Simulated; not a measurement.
# YRu3Si2, PBE0: a self-consistent calculation at fixed positions

Program: an electronic-structure code (development build), plane waves with its own PAW datasets. The cell is a known structure type with other elements put in, then strained and with its atoms displaced. It was generated, and needn't be a real material.

## Input

Lengths are in Å, energies in eV and positions fractional. Keys for the starting density, mixing and convergence are left out.

```yaml
crystal:
  lattice:
    - [6.04858, 0.062132, -0.026386]
    - [-2.970482, 5.220934, -0.066299]
    - [-0.014485, -0.050388, 3.229376]
  atoms:
    - { symbol: "Y", position: [0.001691, 0.00513, 0.017019] }
    - { symbol: Ru, position: [0.499909, 0.995471, 0.506632] }
    - { symbol: Ru, position: [0.494095, 0.505583, 0.507448] }
    - { symbol: Ru, position: [0.999273, 0.503848, 0.499018] }
    - { symbol: Si, position: [0.333107, 0.665143, 0.996709] }
    - { symbol: Si, position: [0.676596, 0.342912, 0.012356] }
kpoints:
  mp_grid: { grid: [2, 2, 4], shift: [0, 0, 0] }
magnetization:
  spin_polarized: false
scf:
  occupations: { method: fermi_dirac, width: 0.028 }
hamiltonian:
  pseudopotentials: { kind: paw }
  xc: pbe0
basis:
  ecutwfc: 420
```

## Result

The hybrid ran on the mesh above. Its free energy and density were then corrected to a 4×4×6 mesh, by adding the change that a PBE run showed between the two meshes.

- Free energy: -22767.8132 eV per cell, -3794.6355 eV per atom (its zero depends on the PAW datasets)
- Valence electrons: 67
- k-points at the start of the run: 12
- Spin: not polarised

Electrons near each atom are the smooth valence density's integral over a sphere (radii in Å: Y 1.40, Ru 1.40, Si 1.40). The spheres may overlap, only waves up to 11 Å⁻¹ are summed, and the values aren't ionic charges.

| Atom | Electrons |
|---|---|
| Y 1 | 8.64 |
| Ru 2 | 15.34 |
| Ru 3 | 15.41 |
| Ru 4 | 15.40 |
| Si 5 | 4.24 |
| Si 6 | 4.05 |

Long-wave Fourier components of the smooth valence density, as its integral over the cell times exp(-iG·r), in electrons:

| h k l | d, Å | Re | Im |
|---|---|---|---|
| 1 0 0 | 5.287 | -7.78 | -0.46 |
| 0 1 0 | 5.249 | -8.08 | 1.00 |
| 1 -1 0 | 5.195 | -7.90 | 1.16 |
| 0 0 1 | 3.228 | -22.8 | 0.17 |
| 1 1 0 | 3.056 | -2.58 | -0.45 |
| 2 -1 0 | 3.024 | -2.49 | -1.71 |
| 1 -2 0 | 3.003 | -2.58 | 0.32 |
| 0 1 -1 | 2.788 | 12.9 | -0.45 |
| 1 0 -1 | 2.784 | 12.8 | 1.61 |
| 1 -1 1 | 2.752 | 12.6 | -0.89 |
| 1 -1 -1 | 2.732 | 12.7 | -0.16 |
| 1 0 1 | 2.728 | 12.7 | -1.06 |
| 0 1 1 | 2.713 | 12.4 | -1.34 |
| 2 0 0 | 2.643 | 29.0 | 0.72 |

This state isn't known to be the ground state.
